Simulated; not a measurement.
# F6ZnTiHo, PBE: a self-consistent calculation at fixed positions

Program: an electronic-structure code (development build), plane waves with its own PAW datasets. The cell is a crystal's, with a point defect. It was generated, and needn't be a real material.

## Input

Lengths are in Å, energies in eV and positions fractional. Keys for the starting density, mixing and convergence are left out.

```yaml
crystal:
  lattice:
    - [5.624542, 0.066205, 0.04736]
    - [-2.754936, 4.792015, -0.114272]
    - [-2.751366, 1.482958, 4.843517]
  atoms:
    - { symbol: F, position: [0.380899, 0.95508, 0.220577] }
    - { symbol: F, position: [0.034251, 0.215611, 0.221198] }
    - { symbol: F, position: [0.782422, 0.625421, 0.215843] }
    - { symbol: F, position: [0.618424, 0.045156, 0.771672] }
    - { symbol: F, position: [0.941775, 0.786837, 0.78321] }
    - { symbol: F, position: [0.23015, 0.385731, 0.808251] }
    - { symbol: Zn, position: [0.014312, 0.006868, 0.011833] }
    - { symbol: Ti, position: [0.486582, 0.480696, 0.497146] }
    - { symbol: Ho, position: [0.15862, 0.816928, 0.543877] }
kpoints:
  mp_grid: { grid: [4, 4, 4], shift: [0.0, 0.5, 0.5] }
magnetization:
  spin_polarized: false
scf:
  occupations: { method: fermi_dirac }
  lower_state_search: "off"
hamiltonian:
  pseudopotentials: { kind: paw }
  xc: pbe
basis:
  ecutwfc: 420
```

## Result

- Free energy: -21991.1085 eV per cell, -2443.4565 eV per atom (its zero depends on the PAW datasets)
- Energy extrapolated to zero smearing: -21990.7094 eV per cell
- Valence electrons: 87
- k-points at the start of the run: 32
- Spin: not polarised

Electrons near each atom are the smooth valence density's integral over a sphere (radii in Å: F 0.96, Zn 1.40, Ti 1.40, Ho 1.40). The spheres may overlap, only waves up to 11 Å⁻¹ are summed, and the values aren't ionic charges.

| Atom | Electrons |
|---|---|
| F 1 | 6.70 |
| F 2 | 6.70 |
| F 3 | 6.70 |
| F 4 | 6.70 |
| F 5 | 6.74 |
| F 6 | 6.71 |
| Zn 7 | 12.04 |
| Ti 8 | 10.39 |
| Ho 9 | 19.19 |

Long-wave Fourier components of the smooth valence density, as its integral over the cell times exp(-iG·r), in electrons:

| h k l | d, Å | Re | Im |
|---|---|---|---|
| 0 0 1 | 4.894 | -7.71 | 3.40 |
| 1 0 0 | 4.650 | 14.8 | -15.0 |
| 0 1 0 | 4.633 | 13.5 | 14.1 |
| 1 -1 -1 | 4.523 | 12.0 | 16.6 |
| 1 0 -1 | 4.088 | 7.60 | 11.1 |
| 1 -1 0 | 4.086 | 11.3 | -13.9 |
| 0 1 1 | 3.962 | 7.17 | -12.4 |
| 0 1 -1 | 2.975 | 13.7 | -12.7 |
| 1 0 1 | 2.934 | 12.5 | 10.7 |
| 1 -1 -2 | 2.871 | 17.1 | -14.4 |
| 1 1 0 | 2.820 | 13.2 | 2.94 |
| 2 -1 -1 | 2.811 | 11.4 | 2.36 |
| 1 -2 -1 | 2.762 | 14.2 | -0.51 |
| 1 -1 1 | 2.545 | 7.43 | 8.17 |

This state isn't known to be the ground state.
